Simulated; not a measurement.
# NaO3H3, PBE: a self-consistent calculation at fixed positions

Program: an electronic-structure code (development build), plane waves with its own PAW datasets. The system is an isolated atom, molecule or cluster in a periodic box.

## Input

Lengths are in Å, energies in eV and positions fractional. Keys for the starting density, mixing and convergence are left out.

```yaml
crystal:
  lattice:
    - [13.670152, 0.0, 0.0]
    - [0.0, 13.670152, 0.0]
    - [0.0, 0.0, 13.670152]
  atoms:
    - { symbol: Na, position: [0.5, 0.5, 0.5] }
    - { symbol: O, position: [0.651401489, 0.5, 0.562198277] }
    - { symbol: H, position: [0.654681954, 0.5, 0.633140292] }
    - { symbol: O, position: [0.424299256, 0.631117535, 0.562198277] }
    - { symbol: H, position: [0.422659023, 0.633958502, 0.633140292] }
    - { symbol: O, position: [0.424299256, 0.368882465, 0.562198277] }
    - { symbol: H, position: [0.422659023, 0.366041498, 0.633140292] }
kpoints:
  mp_grid: { grid: [1, 1, 1], shift: [0.0, 0.0, 0.0] }
magnetization:
  spin_polarized: false
scf:
  occupations: { method: fermi_dirac }
  lower_state_search: "off"
hamiltonian:
  pseudopotentials: { kind: paw }
  xc: pbe
basis:
  ecutwfc: 420
```

## Result

- Free energy: -3231.0725 eV per cell, -461.5818 eV per atom (its zero depends on the PAW datasets)
- Energy extrapolated to zero smearing: -3230.8557 eV per cell
- Valence electrons: 30
- k-points at the start of the run: 1
- Spin: not polarised

Electrons near each atom are the smooth valence density's integral over a sphere (radii in Å: Na 1.40, O 0.95, H 0.66). The spheres may overlap, only waves up to 11 Å⁻¹ are summed, and the values aren't ionic charges.

| Atom | Electrons |
|---|---|
| Na 1 | 8.37 |
| O 2 | 5.60 |
| H 3 | 1.05 |
| O 4 | 5.60 |
| H 5 | 1.05 |
| O 6 | 5.60 |
| H 7 | 1.05 |

Long-wave Fourier components of the smooth valence density, as its integral over the cell times exp(-iG·r), in electrons:

| h k l | d, Å | Re | Im |
|---|---|---|---|
| 0 0 1 | 13.670 | -27.4 | 8.89 |
| 0 1 0 | 13.670 | -24.9 | 0.00 |
| 1 0 0 | 13.670 | -24.9 | -0.72 |
| 0 1 1 | 9.666 | 22.9 | -6.85 |
| 0 1 -1 | 9.666 | 22.9 | 6.85 |
| 1 0 1 | 9.666 | 23.2 | -6.21 |
| 1 0 -1 | 9.666 | 22.6 | 7.49 |
| 1 1 0 | 9.666 | 20.5 | -1.34 |
| 1 -1 0 | 9.666 | 20.5 | -1.34 |
| 1 1 1 | 7.893 | -18.4 | 6.28 |
| 1 1 -1 | 7.893 | -19.5 | -3.92 |
| 1 -1 1 | 7.893 | -18.4 | 6.28 |
| 1 -1 -1 | 7.893 | -19.5 | -3.92 |
| 0 0 2 | 6.835 | 20.7 | -14.8 |

This state isn't known to be the ground state.
